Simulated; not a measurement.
# K2Sb2O6, BLYP: a self-consistent calculation at fixed positions

Program: an electronic-structure code (development build), plane waves with its own PAW datasets. The cell is strained, with displaced atoms. It was generated, and needn't be a real material.

## Input

Lengths are in Å, energies in eV and positions fractional. Keys for the starting density, mixing and convergence are left out.

```yaml
crystal:
  lattice:
    - [2.056587, -5.111784, 0.031959]
    - [2.094511, -2.042559, -4.443216]
    - [4.692751, 5.156453, -0.060451]
  atoms:
    - { symbol: K, position: [0.727685, 0.637468, 0.081522] }
    - { symbol: K, position: [0.290042, 0.348345, 0.933389] }
    - { symbol: Sb, position: [0.338538, 0.823249, 0.493941] }
    - { symbol: Sb, position: [0.677672, 0.156813, 0.51615] }
    - { symbol: O, position: [0.75224, 0.793344, 0.659007] }
    - { symbol: O, position: [0.118322, 0.115126, 0.669306] }
    - { symbol: O, position: [0.428422, 0.474361, 0.658245] }
    - { symbol: O, position: [0.266073, 0.231653, 0.351162] }
    - { symbol: O, position: [0.847889, 0.904263, 0.347804] }
    - { symbol: O, position: [0.556567, 0.51302, 0.348908] }
kpoints:
  mp_grid: { grid: [4, 4, 3], shift: [0.5, 0.5, 0.5] }
magnetization:
  spin_polarized: false
scf:
  occupations: { method: fermi_dirac }
  lower_state_search: "off"
hamiltonian:
  pseudopotentials: { kind: paw }
  xc: blyp
basis:
  ecutwfc: 420
```

## Result

- Free energy: -19502.9261 eV per cell, -1950.2926 eV per atom (its zero depends on the PAW datasets)
- Energy extrapolated to zero smearing: -19502.9261 eV per cell
- Valence electrons: 84
- k-points at the start of the run: 24
- Spin: not polarised

Electrons near each atom are the smooth valence density's integral over a sphere (radii in Å: K 1.40, Sb 1.40, O 0.95). The spheres may overlap, only waves up to 11 Å⁻¹ are summed, and the values aren't ionic charges.

| Atom | Electrons |
|---|---|
| K 1 | 7.94 |
| K 2 | 7.95 |
| Sb 3 | 13.56 |
| Sb 4 | 14.28 |
| O 5 | 5.80 |
| O 6 | 5.66 |
| O 7 | 5.75 |
| O 8 | 5.78 |
| O 9 | 5.72 |
| O 10 | 5.80 |

Long-wave Fourier components of the smooth valence density, as its integral over the cell times exp(-iG·r), in electrons:

| h k l | d, Å | Re | Im |
|---|---|---|---|
| 0 0 1 | 6.058 | -30.7 | 0.85 |
| 1 0 -1 | 4.667 | 4.56 | -1.98 |
| 1 1 0 | 4.507 | 2.04 | 2.53 |
| 0 1 0 | 4.450 | 2.66 | -0.80 |
| 1 1 -1 | 4.204 | -15.8 | -2.33 |
| 1 0 0 | 4.151 | -16.1 | 0.94 |
| 0 1 1 | 4.143 | -13.5 | 0.78 |
| 1 0 -2 | 3.365 | -19.8 | 0.82 |
| 1 1 1 | 3.221 | -17.1 | -0.49 |
| 0 1 -1 | 3.207 | -17.7 | -1.81 |
| 0 0 2 | 3.029 | 12.8 | -0.86 |
| 1 1 -2 | 2.906 | 11.3 | 0.78 |
| 0 1 2 | 2.881 | 10.6 | 0.11 |
| 1 0 1 | 2.832 | 12.3 | 0.09 |

This state isn't known to be the ground state.
